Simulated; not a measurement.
# Ag4Tb4, PBE: a self-consistent calculation at fixed positions

Program: an electronic-structure code (development build), plane waves with its own PAW datasets. The cell is strained, with displaced atoms. It was generated, and needn't be a real material.

## Input

Lengths are in Å, energies in eV and positions fractional. Keys for the starting density, mixing and convergence are left out.

```yaml
crystal:
  lattice:
    - [3.632307, 0.055867, -3.580858]
    - [0.143811, 7.199466, 0.032078]
    - [3.607318, 0.087945, 3.555869]
  atoms:
    - { symbol: Ag, position: [0.981548, 0.98291, 0.967757] }
    - { symbol: Ag, position: [0.016673, 0.497729, 0.994846] }
    - { symbol: Ag, position: [0.484949, 0.010508, 0.474441] }
    - { symbol: Ag, position: [0.489931, 0.48997, 0.486157] }
    - { symbol: Tb, position: [0.954858, 0.232185, 0.542699] }
    - { symbol: Tb, position: [0.973479, 0.738077, 0.512678] }
    - { symbol: Tb, position: [0.494328, 0.230791, 0.98133] }
    - { symbol: Tb, position: [0.514359, 0.742179, 0.006793] }
kpoints:
  mp_grid: { grid: [4, 3, 4], shift: [0.0, 0.5, 0.5] }
magnetization:
  spin_polarized: false
scf:
  occupations: { method: fermi_dirac }
  lower_state_search: "off"
hamiltonian:
  pseudopotentials: { kind: paw }
  xc: pbe
basis:
  ecutwfc: 420
```

## Result

- Free energy: -70119.1504 eV per cell, -8764.8938 eV per atom (its zero depends on the PAW datasets)
- Energy extrapolated to zero smearing: -70117.4995 eV per cell
- Valence electrons: 152
- k-points at the start of the run: 24
- Spin: not polarised

Electrons near each atom are the smooth valence density's integral over a sphere (radii in Å: Ag 1.40, Tb 1.40). The spheres may overlap, only waves up to 11 Å⁻¹ are summed, and the values aren't ionic charges.

| Atom | Electrons |
|---|---|
| Ag 1 | 18.20 |
| Ag 2 | 18.14 |
| Ag 3 | 18.17 |
| Ag 4 | 18.14 |
| Tb 5 | 16.94 |
| Tb 6 | 16.90 |
| Tb 7 | 16.92 |
| Tb 8 | 16.90 |

Long-wave Fourier components of the smooth valence density, as the integral over the cell of the density times exp(-iG·r), in electrons:

| h k l | d, Å | Re | Im |
|---|---|---|---|
| 0 1 0 | 7.195 | 1.75 | -0.48 |
| 1 0 0 | 5.099 | -0.86 | 5.43 |
| 0 0 1 | 5.062 | 0.41 | 6.33 |
| 0 1 1 | 4.209 | 4.64 | 5.03 |
| 1 1 0 | 4.203 | -1.16 | 6.79 |
| 1 -1 0 | 4.119 | -0.07 | -0.72 |
| 0 1 -1 | 4.075 | -4.00 | 0.96 |
| 1 0 1 | 3.618 | 3.04 | 7.57 |
| 0 2 0 | 3.598 | 4.44 | -6.01 |
| 1 0 -1 | 3.568 | 6.31 | -12.8 |
| 1 1 1 | 3.285 | -5.11 | 5.69 |
| 1 -1 -1 | 3.208 | 1.78 | 1.78 |
| 1 1 -1 | 3.185 | -4.12 | -2.35 |
| 1 -1 1 | 3.182 | 0.38 | 6.78 |

This state isn't known to be the ground state. Spin polarisation was switched off, and a magnetic state may lie much lower.
